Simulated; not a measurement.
# LaCuGe3, a composed functional: a self-consistent calculation at fixed positions

Program: an electronic-structure code (development build), plane waves with its own PAW datasets. The cell is a known structure type with other elements put in, then strained and with its atoms displaced. It was generated, and needn't be a real material.

## Input

Lengths are in Å, energies in eV and positions fractional. Keys for the starting density, mixing and convergence are left out.

```yaml
crystal:
  lattice:
    - [0.116138, 4.236782, -0.049734]
    - [4.254222, 0.116138, -0.076429]
    - [2.278387, 2.237113, -5.351194]
  atoms:
    - { symbol: La, position: [0.081558, 0.116435, 0.791243] }
    - { symbol: Cu, position: [0.572863, 0.55062, 0.967113], spin: 1.0 }
    - { symbol: Ge, position: [0.89397, 0.375709, 0.197168] }
    - { symbol: Ge, position: [0.348393, 0.848961, 0.246969] }
    - { symbol: Ge, position: [0.755695, 0.651151, 0.500891] }
kpoints:
  mp_grid: { grid: [3, 3, 2], shift: [0, 0, 0] }
magnetization:
  spin_polarized: true
scf:
  occupations: { method: fermi_dirac, width: 0.0372 }
hamiltonian:
  pseudopotentials: { kind: paw }
  xc: { exchange: pbesol, correlation: pbesol, exx: { coeff: 0.2 } }
basis:
  ecutwfc: 420
```

## Result

The hybrid ran on the mesh above. Its free energy and density were then corrected to a 5×5×4 mesh, by adding the change that a PBEsol run showed between the two meshes.

- Free energy: -25572.0776 eV per cell, -5114.4155 eV per atom (its zero depends on the PAW datasets)
- Valence electrons: 72
- k-points at the start of the run: 10
- Spin: collinear
- Total spin moment of the cell: about 0.2 μB

Electrons near each atom are the smooth valence density's integral over a sphere (radii in Å: La 1.40, Cu 1.40, Ge 1.40). The spheres may overlap, only waves up to 11 Å⁻¹ are summed, and the values aren't ionic charges. The spin moments are the program's own, from other spheres that don't overlap.

| Atom | Electrons | Spin moment, μB |
|---|---|---|
| La 1 | 8.30 | 0.03 |
| Cu 2 | 18.93 | 0.03 |
| Ge 3 | 13.14 | 0.01 |
| Ge 4 | 13.06 | 0.02 |
| Ge 5 | 13.16 | 0.01 |

Long-wave Fourier components of the smooth valence density, as its integral over the cell times exp(-iG·r), in electrons:

| h k l | d, Å | Re | Im |
|---|---|---|---|
| 0 0 1 | 5.285 | 10.9 | -12.7 |
| 0 1 1 | 3.989 | -5.57 | -5.43 |
| 1 0 1 | 3.958 | -11.9 | -2.59 |
| 1 0 0 | 3.899 | -6.75 | 13.2 |
| 0 1 0 | 3.895 | -18.9 | 11.4 |
| 1 1 1 | 3.082 | 5.91 | -7.77 |
| 1 -1 0 | 2.920 | 6.41 | -5.97 |
| 0 1 2 | 2.759 | -24.2 | 10.9 |
| 1 0 2 | 2.737 | -12.4 | 11.4 |
| 1 1 2 | 2.711 | -1.98 | 9.56 |
| 1 0 -1 | 2.679 | -7.59 | -0.44 |
| 0 1 -1 | 2.667 | -11.3 | -5.87 |
| 0 0 2 | 2.642 | 2.94 | 1.13 |
| 1 1 0 | 2.616 | 5.05 | -34.6 |

This state isn't known to be the ground state.
